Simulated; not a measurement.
# Na4Te2Al2, a composed functional: a self-consistent calculation at fixed positions

Program: an electronic-structure code (development build), plane waves with its own PAW datasets. The cell is a known structure type with other elements put in, then strained and with its atoms displaced. It was generated, and needn't be a real material.

## Input

Lengths are in Å, energies in eV and positions fractional. Keys for the starting density, mixing and convergence are left out.

```yaml
crystal:
  lattice:
    - [5.258748, -0.018385, -0.034343]
    - [-2.645296, 4.517265, 0.012407]
    - [-0.068357, -0.01095, 10.400619]
  atoms:
    - { symbol: Na, position: [0.261614, 0.631794, 0.585369] }
    - { symbol: Na, position: [0.70188, 0.3149, 0.077813] }
    - { symbol: Na, position: [0.321785, 0.657589, 0.906861] }
    - { symbol: Na, position: [0.706471, 0.354432, 0.403464] }
    - { symbol: Te, position: [0.995916, 0.027363, 0.258801] }
    - { symbol: Te, position: [0.993479, 0.98374, 0.749859] }
    - { symbol: Al, position: [0.318132, 0.664771, 0.267871] }
    - { symbol: Al, position: [0.661364, 0.350095, 0.766428] }
kpoints:
  mp_grid: { grid: [4, 4, 2], shift: [0.5, 0.5, 0.5] }
magnetization:
  spin_polarized: false
scf:
  occupations: { method: methfessel_paxton, width: 0.0503 }
  lower_state_search: "off"
hamiltonian:
  pseudopotentials: { kind: paw }
  xc:
    exchange: { pbe: { weight: 1.0, kappa: 0.901, mu: 0.2008 } }
    correlation: pbesol
basis:
  ecutwfc: 420
```

## Result

- Free energy: -20970.8914 eV per cell, -2621.3614 eV per atom (its zero depends on the PAW datasets)
- Energy extrapolated to zero smearing: -20970.8914 eV per cell
- Valence electrons: 74
- k-points at the start of the run: 16
- Spin: not polarised

Electrons near each atom are the smooth valence density's integral over a sphere (radii in Å: Na 1.40, Te 1.40, Al 1.40). The spheres may overlap, only waves up to 11 Å⁻¹ are summed, and the values aren't ionic charges.

| Atom | Electrons |
|---|---|
| Na 1 | 8.22 |
| Na 2 | 8.22 |
| Na 3 | 8.22 |
| Na 4 | 8.23 |
| Te 5 | 14.08 |
| Te 6 | 14.08 |
| Al 7 | 1.78 |
| Al 8 | 1.79 |

Long-wave Fourier components of the smooth valence density, as its integral over the cell times exp(-iG·r), in electrons:

| h k l | d, Å | Re | Im |
|---|---|---|---|
| 0 0 1 | 10.400 | -0.57 | 0.23 |
| 0 0 2 | 5.200 | -15.6 | 3.37 |
| 1 -1 0 | 4.556 | 3.80 | 2.54 |
| 1 0 0 | 4.528 | 15.4 | 0.89 |
| 0 1 0 | 4.508 | 6.12 | -1.83 |
| 1 -1 -1 | 4.189 | 5.84 | -0.09 |
| 1 0 -1 | 4.171 | -15.6 | 1.45 |
| 1 -1 1 | 4.158 | -7.36 | 1.81 |
| 0 1 -1 | 4.139 | 15.2 | -0.04 |
| 1 0 1 | 4.133 | 9.19 | 1.41 |
| 0 1 1 | 4.133 | -12.4 | -1.68 |
| 0 0 3 | 3.467 | 3.21 | -0.02 |
| 1 -1 -2 | 3.444 | -28.2 | -3.40 |
| 1 0 -2 | 3.436 | -22.3 | 1.08 |

This state isn't known to be the ground state.
